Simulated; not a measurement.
# W, PBE: a self-consistent calculation at fixed positions

Program: an electronic-structure code (development build), plane waves with its own PAW datasets. The system is an isolated atom, molecule or cluster in a periodic box.

## Input

Lengths are in Å, energies in eV and positions fractional. Keys for the starting density, mixing and convergence are left out.

```yaml
crystal:
  lattice:
    - [9.505937, 0.0, 0.0]
    - [0.0, 8.08377, 0.0]
    - [0.0, 0.0, 9.497991]
  atoms:
    - { symbol: W, position: [0.443785, 0.836071, 0.439577] }
kpoints:
  mp_grid: { grid: [1, 1, 1], shift: [0.0, 0.0, 0.0] }
magnetization:
  spin_polarized: false
scf:
  occupations: { method: fermi_dirac }
  lower_state_search: "off"
hamiltonian:
  pseudopotentials: { kind: paw }
  xc: pbe
basis:
  ecutwfc: 420
```

## Result

- Free energy: -10374.0844 eV per cell, -10374.0844 eV per atom (its zero depends on the PAW datasets)
- Energy extrapolated to zero smearing: -10373.7480 eV per cell
- Valence electrons: 14
- k-points at the start of the run: 1
- Spin: not polarised

Electrons near each atom are the smooth valence density's integral over a sphere (radii in Å: W 1.40). The spheres may overlap, only waves up to 11 Å⁻¹ are summed, and the values aren't ionic charges.

| Atom | Electrons |
|---|---|
| W 1 | 11.76 |

Long-wave Fourier components of the smooth valence density, as its integral over the cell times exp(-iG·r), in electrons:

| h k l | d, Å | Re | Im |
|---|---|---|---|
| 1 0 0 | 9.506 | -12.1 | -4.47 |
| 0 0 1 | 9.498 | -12.0 | -4.78 |
| 0 1 0 | 8.084 | 6.45 | 10.7 |
| 1 0 1 | 6.719 | 8.89 | 8.00 |
| 1 0 -1 | 6.719 | 12.0 | -0.32 |
| 1 1 0 | 6.158 | -2.17 | -11.4 |
| 1 -1 0 | 6.158 | -9.06 | 7.28 |
| 0 1 1 | 6.156 | -1.86 | -11.5 |
| 0 1 -1 | 6.156 | -9.25 | -7.03 |
| 1 1 1 | 5.167 | -2.07 | 10.6 |
| 1 1 -1 | 5.167 | 5.82 | 9.13 |
| 1 -1 1 | 5.167 | 10.4 | -3.17 |
| 1 -1 -1 | 5.167 | 5.33 | -9.43 |
| 2 0 0 | 4.753 | 7.91 | 6.75 |

This state isn't known to be the ground state.
